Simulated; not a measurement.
# W10, a composed functional: a self-consistent calculation at fixed positions

Program: an electronic-structure code (development build), plane waves with its own PAW datasets. The cell is a slab in vacuum. It was generated, and needn't be a real material.

## Input

Lengths are in Å, energies in eV and positions fractional. Keys for the starting density, mixing and convergence are left out.

```yaml
crystal:
  lattice:
    - [3.026844, 0.0, 0.0]
    - [0.014564, 4.923766, 0.0]
    - [0.0, 0.0, 22.370316]
  atoms:
    - { symbol: W, position: [0.549928, 0.263676, 0.044114] }
    - { symbol: W, position: [0.012824, 0.267742, 0.163804] }
    - { symbol: W, position: [0.562977, 0.263038, 0.279849] }
    - { symbol: W, position: [0.048076, 0.279562, 0.400919] }
    - { symbol: W, position: [0.579736, 0.323899, 0.510076] }
    - { symbol: W, position: [0.032082, 0.767538, 0.085949] }
    - { symbol: W, position: [0.544976, 0.748438, 0.205939] }
    - { symbol: W, position: [0.0689, 0.784877, 0.32148] }
    - { symbol: W, position: [0.533757, 0.769747, 0.439055] }
    - { symbol: W, position: [0.041885, 0.760683, 0.555707] }
kpoints:
  mp_grid: { grid: [6, 4, 1], shift: [0.0, 0.0, 0.0] }
magnetization:
  spin_polarized: false
scf:
  occupations: { method: gaussian, width: 0.0371 }
  lower_state_search: "off"
hamiltonian:
  pseudopotentials: { kind: paw }
  xc: { exchange: { rpw86: 0.83, rpbe: 0.17 }, correlation: lda }
basis:
  ecutwfc: 420
```

## Result

- Free energy: -105327.8106 eV per cell, -10532.7811 eV per atom (its zero depends on the PAW datasets)
- Energy extrapolated to zero smearing: -105327.8043 eV per cell
- Valence electrons: 140
- k-points at the start of the run: 14
- Spin: not polarised

Electrons near each atom are the smooth valence density's integral over a sphere (radii in Å: W 1.40). The spheres may overlap, only waves up to 11 Å⁻¹ are summed, and the values aren't ionic charges.

| Atom | Electrons |
|---|---|
| W 1 | 12.07 |
| W 2 | 12.19 |
| W 3 | 12.22 |
| W 4 | 12.26 |
| W 5 | 12.29 |
| W 6 | 12.11 |
| W 7 | 12.23 |
| W 8 | 12.22 |
| W 9 | 12.27 |
| W 10 | 12.14 |

Long-wave Fourier components of the smooth valence density, as its integral over the cell times exp(-iG·r), in electrons:

| h k l | d, Å | Re | Im |
|---|---|---|---|
| 0 0 1 | 22.370 | -23.3 | -69.6 |
| 0 0 2 | 11.185 | 16.5 | -10.6 |
| 0 0 3 | 7.457 | -15.0 | -10.8 |
| 0 0 4 | 5.593 | 7.62 | -14.7 |
| 0 1 0 | 4.924 | -4.43 | 1.04 |
| 0 1 1 | 4.809 | 0.70 | -7.78 |
| 0 1 -1 | 4.809 | 5.71 | -7.97 |
| 0 1 2 | 4.506 | -0.26 | -0.36 |
| 0 1 -2 | 4.506 | -7.70 | -2.89 |
| 0 0 5 | 4.474 | -3.75 | -3.42 |
| 0 1 3 | 4.109 | -0.47 | -3.84 |
| 0 1 -3 | 4.109 | 10.8 | -3.15 |
| 0 0 6 | 3.728 | -5.48 | -13.6 |
| 0 1 4 | 3.696 | 0.65 | -8.97 |

This state isn't known to be the ground state.
